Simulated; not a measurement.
# Pb2In4S8, PBE: a self-consistent calculation at fixed positions

Program: an electronic-structure code (development build), plane waves with its own PAW datasets. The cell is a known structure type with other elements put in, then strained and with its atoms displaced. It was generated, and needn't be a real material.

## Input

Lengths are in Å, energies in eV and positions fractional. Keys for the starting density, mixing and convergence are left out.

```yaml
crystal:
  lattice:
    - [0.026668, 5.450022, 5.428482]
    - [5.524139, -0.115344, 5.570494]
    - [5.498821, 5.566716, -0.090026]
  atoms:
    - { symbol: Pb, position: [0.056037, 0.016144, 0.00255] }
    - { symbol: Pb, position: [0.214565, 0.287232, 0.234048] }
    - { symbol: In, position: [0.651355, 0.594973, 0.635793] }
    - { symbol: In, position: [0.12714, 0.63809, 0.573874] }
    - { symbol: In, position: [0.646649, 0.600775, 0.107485] }
    - { symbol: In, position: [0.617562, 0.160485, 0.64102] }
    - { symbol: S, position: [0.381381, 0.430311, 0.401603] }
    - { symbol: S, position: [0.39802, 0.906609, 0.853988] }
    - { symbol: S, position: [0.350064, 0.418014, 0.87419] }
    - { symbol: S, position: [0.86274, 0.451973, 0.857734] }
    - { symbol: S, position: [0.863918, 0.422197, 0.366564] }
    - { symbol: S, position: [0.830111, 0.860112, 0.874246] }
    - { symbol: S, position: [0.411305, 0.807627, 0.39182] }
    - { symbol: S, position: [0.845153, 0.860628, 0.399282] }
kpoints:
  mp_grid: { grid: [3, 3, 3], shift: [0.0, 0.0, 0.0] }
magnetization:
  spin_polarized: false
scf:
  occupations: { method: fermi_dirac }
  lower_state_search: "off"
hamiltonian:
  pseudopotentials: { kind: paw }
  xc: pbe
basis:
  ecutwfc: 420
```

## Result

- Free energy: -53420.3808 eV per cell, -3815.7415 eV per atom (its zero depends on the PAW datasets)
- Energy extrapolated to zero smearing: -53420.3203 eV per cell
- Valence electrons: 128
- k-points at the start of the run: 14
- Spin: not polarised

Electrons near each atom are the smooth valence density's integral over a sphere (radii in Å: Pb 1.40, In 1.40, S 1.32). The spheres may overlap, only waves up to 11 Å⁻¹ are summed, and the values aren't ionic charges.

| Atom | Electrons |
|---|---|
| Pb 1 | 12.23 |
| Pb 2 | 12.30 |
| In 3 | 11.49 |
| In 4 | 11.70 |
| In 5 | 11.64 |
| In 6 | 11.32 |
| S 7 | 5.57 |
| S 8 | 5.60 |
| S 9 | 5.43 |
| S 10 | 5.57 |
| S 11 | 5.61 |
| S 12 | 5.29 |
| S 13 | 5.28 |
| S 14 | 5.33 |

Long-wave Fourier components of the smooth valence density, as its integral over the cell times exp(-iG·r), in electrons:

| h k l | d, Å | Re | Im |
|---|---|---|---|
| 0 1 0 | 6.500 | -16.1 | 6.24 |
| 0 0 1 | 6.460 | -4.87 | 5.42 |
| 1 1 1 | 6.324 | -9.11 | -13.0 |
| 1 0 0 | 6.283 | -3.23 | 4.94 |
| 1 0 1 | 5.562 | -4.38 | -8.18 |
| 1 1 0 | 5.541 | -2.22 | -4.91 |
| 0 1 1 | 5.498 | 5.97 | -0.54 |
| 0 1 -1 | 4.010 | 18.5 | -7.06 |
| 1 2 1 | 3.921 | 20.4 | -1.36 |
| 1 1 2 | 3.911 | 17.0 | -2.34 |
| 1 -1 0 | 3.909 | 17.9 | -4.51 |
| 1 0 -1 | 3.884 | 18.8 | 3.84 |
| 2 1 1 | 3.846 | 16.7 | -4.64 |
| 1 -1 1 | 3.391 | 29.4 | -18.1 |

This state isn't known to be the ground state.
